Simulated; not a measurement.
# Mn2Ca2Ge2Co2VGa, PBE: a self-consistent calculation at fixed positions

Program: an electronic-structure code (development build), plane waves with its own PAW datasets. The cell is a stack of two films. It was generated, and needn't be a real material.

## Input

Lengths are in Å, energies in eV and positions fractional. Keys for the starting density, mixing and convergence are left out.

```yaml
crystal:
  lattice:
    - [4.096579, 0.039003, -0.095853]
    - [-0.916088, 8.517128, 0.103418]
    - [-0.139612, 0.056709, 6.266919]
  atoms:
    - { symbol: Mn, position: [0.089578, 0.550799, 0.237876] }
    - { symbol: Mn, position: [0.563464, 0.417926, 0.528749] }
    - { symbol: Ca, position: [0.072318, 0.177661, 0.34081] }
    - { symbol: Ca, position: [0.56645, 0.803319, 0.420751] }
    - { symbol: Ge, position: [0.072056, 0.840261, 0.057039] }
    - { symbol: Ge, position: [0.582295, 0.402504, 0.105197] }
    - { symbol: Co, position: [0.95245, 0.755797, 0.776158] }
    - { symbol: Co, position: [0.129132, 0.067804, 0.883804] }
    - { symbol: V, position: [0.555404, 0.911636, 0.83983] }
    - { symbol: Ga, position: [0.40206, 0.60988, 0.72549] }
kpoints:
  mp_grid: { grid: [5, 2, 3], shift: [0.5, 0.0, 0.5] }
magnetization:
  spin_polarized: false
scf:
  occupations: { method: fermi_dirac }
  lower_state_search: "off"
hamiltonian:
  pseudopotentials: { kind: paw }
  xc: pbe
basis:
  ecutwfc: 420
```

## Result

- Free energy: -36960.6279 eV per cell, -3696.0628 eV per atom (its zero depends on the PAW datasets)
- Energy extrapolated to zero smearing: -36960.3371 eV per cell
- Valence electrons: 138
- k-points at the start of the run: 16
- Spin: not polarised

Electrons near each atom are the smooth valence density's integral over a sphere (radii in Å: Mn 1.40, Ca 1.40, Ge 1.40, Co 1.39, V 1.40, Ga 1.40). The spheres may overlap, only waves up to 11 Å⁻¹ are summed, and the values aren't ionic charges.

| Atom | Electrons |
|---|---|
| Mn 1 | 14.19 |
| Mn 2 | 14.21 |
| Ca 3 | 8.41 |
| Ca 4 | 8.65 |
| Ge 5 | 13.83 |
| Ge 6 | 12.76 |
| Co 7 | 17.32 |
| Co 8 | 16.53 |
| V 9 | 12.36 |
| Ga 10 | 12.32 |

Long-wave Fourier components of the smooth valence density, as its integral over the cell times exp(-iG·r), in electrons:

| h k l | d, Å | Re | Im |
|---|---|---|---|
| 0 1 0 | 8.524 | -6.43 | 25.3 |
| 0 0 1 | 6.261 | 16.2 | 13.1 |
| 0 1 1 | 5.093 | 0.57 | 26.9 |
| 0 1 -1 | 5.001 | 41.6 | -11.3 |
| 0 2 0 | 4.262 | 6.85 | 12.1 |
| 1 0 0 | 4.074 | 4.91 | -10.2 |
| 1 -1 0 | 3.823 | 21.8 | -17.5 |
| 0 2 1 | 3.555 | 13.5 | -0.61 |
| 1 1 0 | 3.545 | 20.8 | 3.31 |
| 0 2 -1 | 3.492 | -0.60 | 9.51 |
| 1 0 -1 | 3.485 | 21.2 | -2.45 |
| 1 0 1 | 3.349 | 19.2 | -16.6 |
| 1 -1 -1 | 3.337 | -1.10 | -33.8 |
| 1 -1 1 | 3.193 | 2.11 | -3.85 |

This state isn't known to be the ground state.
